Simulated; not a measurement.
# Sn2Ni2Pd2, r2SCAN: a self-consistent calculation at fixed positions

Program: an electronic-structure code (development build), plane waves with its own PAW datasets. The cell is a known structure type with other elements put in, then strained and with its atoms displaced. It was generated, and needn't be a real material.

## Input

Lengths are in Å, energies in eV and positions fractional. Keys for the starting density, mixing and convergence are left out.

```yaml
crystal:
  lattice:
    - [2.166743, 3.584086, 0.084223]
    - [-2.068333, 3.527269, 0.009698]
    - [0.094205, 0.068546, 5.336975]
  atoms:
    - { symbol: Sn, position: [0.331782, 0.32815, 0.247057] }
    - { symbol: Sn, position: [0.66445, 0.683051, 0.747272] }
    - { symbol: Ni, position: [0.321798, 0.348376, 0.75404] }
    - { symbol: Ni, position: [0.681946, 0.681389, 0.249259] }
    - { symbol: Pd, position: [0.000204, 0.001806, 0.003192] }
    - { symbol: Pd, position: [0.990675, 0.023917, 0.494643] }
kpoints:
  mp_grid: { grid: [5, 5, 4], shift: [0.0, 0.5, 0.0] }
magnetization:
  spin_polarized: true
  magnetic_field: 130.92
scf:
  occupations: { method: fermi_dirac }
hamiltonian:
  pseudopotentials: { kind: paw }
  xc: r2scan
basis:
  ecutwfc: 500
```

## Result

- Free energy: -37740.3201 eV per cell, -6290.0533 eV per atom (its zero depends on the PAW datasets)
- Energy extrapolated to zero smearing: -37740.2800 eV per cell
- Valence electrons: 100
- k-points at the start of the run: 51
- Spin: collinear, with every site's spin moment under 0.01 μB

Electrons near each atom are the smooth valence density's integral over a sphere (radii in Å: Sn 1.40, Ni 1.38, Pd 1.40). The spheres may overlap, only waves up to 11 Å⁻¹ are summed, and the values aren't ionic charges.

| Atom | Electrons |
|---|---|
| Sn 1 | 12.74 |
| Sn 2 | 12.71 |
| Ni 3 | 18.16 |
| Ni 4 | 18.20 |
| Pd 5 | 17.68 |
| Pd 6 | 17.67 |

Long-wave Fourier components of the smooth valence density, as its integral over the cell times exp(-iG·r), in electrons:

| h k l | d, Å | Re | Im |
|---|---|---|---|
| 0 0 1 | 5.333 | 0.51 | -0.84 |
| 1 0 0 | 3.679 | 4.55 | 0.81 |
| 0 1 0 | 3.595 | 3.32 | -0.46 |
| 1 1 0 | 3.554 | -0.81 | 0.64 |
| 1 0 1 | 3.092 | 10.5 | -2.35 |
| 0 1 -1 | 3.004 | -9.02 | 3.47 |
| 1 1 1 | 2.993 | -9.02 | 2.86 |
| 1 0 -1 | 2.969 | -10.9 | -0.12 |
| 0 1 1 | 2.958 | 8.82 | -1.19 |
| 1 1 -1 | 2.923 | 8.72 | -0.02 |
| 0 0 2 | 2.667 | -19.3 | 0.30 |
| 1 0 2 | 2.205 | 33.1 | 0.66 |
| 1 1 2 | 2.159 | 35.1 | -2.10 |
| 0 1 -2 | 2.159 | 32.0 | -2.68 |

This state isn't known to be the ground state.
